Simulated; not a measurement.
# PbIrNa6, BLYP: a self-consistent calculation at fixed positions

Program: an electronic-structure code (development build), plane waves with its own PAW datasets. The cell is a known structure type with other elements put in, at an estimated volume. It was generated, and needn't be a real material.

## Input

Lengths are in Å, energies in eV and positions fractional. Keys for the starting density, mixing and convergence are left out.

```yaml
crystal:
  lattice:
    - [3.05172, 5.285731, 0.0]
    - [-3.05172, 5.285731, 0.0]
    - [0.0, -3.523816, 5.466936]
  atoms:
    - { symbol: Pb, position: [0.5, 0.5, 0.5] }
    - { symbol: Ir, position: [0.0, 0.0, 0.0] }
    - { symbol: Na, position: [0.239, 0.619, 0.76] }
    - { symbol: Na, position: [0.902, 0.239, 0.76] }
    - { symbol: Na, position: [0.619, 0.902, 0.76] }
    - { symbol: Na, position: [0.761, 0.381, 0.24] }
    - { symbol: Na, position: [0.098, 0.761, 0.24] }
    - { symbol: Na, position: [0.381, 0.098, 0.24] }
kpoints:
  mp_grid: { grid: [4, 4, 4], shift: [0.0, 0.0, 0.0] }
magnetization:
  spin_polarized: false
scf:
  occupations: { method: fermi_dirac }
  lower_state_search: "off"
hamiltonian:
  pseudopotentials: { kind: paw }
  xc: blyp
basis:
  ecutwfc: 420
```

## Result

- Free energy: -32822.7838 eV per cell, -4102.8480 eV per atom (its zero depends on the PAW datasets)
- Energy extrapolated to zero smearing: -32822.7041 eV per cell
- Valence electrons: 85
- k-points at the start of the run: 14
- Spin: not polarised

Electrons near each atom are the smooth valence density's integral over a sphere (radii in Å: Pb 1.40, Ir 1.40, Na 1.40). The spheres may overlap, only waves up to 11 Å⁻¹ are summed, and the values aren't ionic charges.

| Atom | Electrons |
|---|---|
| Pb 1 | 12.45 |
| Ir 2 | 16.33 |
| Na 3 | 8.82 |
| Na 4 | 8.82 |
| Na 5 | 8.82 |
| Na 6 | 8.82 |
| Na 7 | 8.82 |
| Na 8 | 8.82 |

Long-wave Fourier components of the smooth valence density, as its integral over the cell times exp(-iG·r), in electrons:

| h k l | d, Å | Re | Im |
|---|---|---|---|
| 0 0 1 | 5.467 | 6.17 | 0.00 |
| 0 1 0 | 5.031 | 5.55 | 0.00 |
| 1 0 0 | 5.031 | 5.55 | 0.00 |
| 1 1 -1 | 5.031 | 5.55 | 0.00 |
| 0 1 -1 | 4.443 | 28.1 | 0.00 |
| 1 0 -1 | 4.443 | 28.1 | 0.00 |
| 1 1 0 | 4.443 | 28.1 | 0.00 |
| 0 1 1 | 3.240 | 15.5 | 0.00 |
| 1 0 1 | 3.240 | 15.5 | 0.00 |
| 1 1 -2 | 3.240 | 15.5 | 0.00 |
| 1 2 -1 | 3.052 | -1.63 | 0.00 |
| 1 -1 0 | 3.052 | -1.63 | 0.00 |
| 2 1 -1 | 3.052 | -1.63 | 0.00 |
| 0 1 -2 | 2.787 | 0.97 | 0.00 |

This state isn't known to be the ground state.
